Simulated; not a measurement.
# Rh2Pt3Lu, PBE: a self-consistent calculation at fixed positions

Program: an electronic-structure code (development build), plane waves with its own PAW datasets. The cell is a known structure type with other elements put in, then strained and with its atoms displaced. It was generated, and needn't be a real material.

## Input

Lengths are in Å, energies in eV and positions fractional. Keys for the starting density, mixing and convergence are left out.

```yaml
crystal:
  lattice:
    - [5.775563, 0.138561, -0.097141]
    - [-2.767784, 5.066674, 0.171274]
    - [-0.054563, 0.079583, 3.396632]
  atoms:
    - { symbol: Rh, position: [0.326673, 0.675824, 0.036737] }
    - { symbol: Rh, position: [0.660809, 0.336905, 0.046544] }
    - { symbol: Pt, position: [0.511427, 0.016595, 0.512154] }
    - { symbol: Pt, position: [0.486594, 0.501684, 0.51178] }
    - { symbol: Pt, position: [0.011198, 0.519431, 0.499305] }
    - { symbol: Lu, position: [0.005847, 0.000584, 0.001203] }
kpoints:
  mp_grid: { grid: [4, 4, 5], shift: [0.0, 0.5, 0.0] }
magnetization:
  spin_polarized: false
scf:
  occupations: { method: fermi_dirac }
  lower_state_search: "off"
hamiltonian:
  pseudopotentials: { kind: paw }
  xc: pbe
basis:
  ecutwfc: 420
```

## Result

- Free energy: -65103.8637 eV per cell, -10850.6439 eV per atom (its zero depends on the PAW datasets)
- Energy extrapolated to zero smearing: -65103.7710 eV per cell
- Valence electrons: 113
- k-points at the start of the run: 40
- Spin: not polarised

Electrons near each atom are the smooth valence density's integral over a sphere (radii in Å: Rh 1.40, Pt 1.40, Lu 1.40). The spheres may overlap, only waves up to 11 Å⁻¹ are summed, and the values aren't ionic charges.

| Atom | Electrons |
|---|---|
| Rh 1 | 17.26 |
| Rh 2 | 17.17 |
| Pt 3 | 17.48 |
| Pt 4 | 17.54 |
| Pt 5 | 17.47 |
| Lu 6 | 22.66 |

Long-wave Fourier components of the smooth valence density, as its integral over the cell times exp(-iG·r), in electrons:

| h k l | d, Å | Re | Im |
|---|---|---|---|
| 1 0 0 | 5.135 | -7.84 | -2.58 |
| 0 1 0 | 5.127 | -7.47 | 0.91 |
| 1 -1 0 | 4.926 | -8.30 | -1.72 |
| 0 0 1 | 3.392 | 4.97 | -4.47 |
| 1 1 0 | 3.005 | 28.0 | 4.10 |
| 0 1 1 | 2.894 | 17.1 | 2.76 |
| 2 -1 0 | 2.884 | 26.8 | -0.82 |
| 1 -2 0 | 2.880 | 26.6 | 1.25 |
| 1 -1 -1 | 2.865 | 17.5 | -3.95 |
| 1 0 -1 | 2.839 | 16.5 | -1.24 |
| 1 0 1 | 2.822 | 17.2 | 0.66 |
| 0 1 -1 | 2.768 | 17.2 | -2.31 |
| 1 -1 1 | 2.727 | 15.4 | 1.22 |
| 2 0 0 | 2.567 | 33.4 | -2.95 |

This state isn't known to be the ground state.
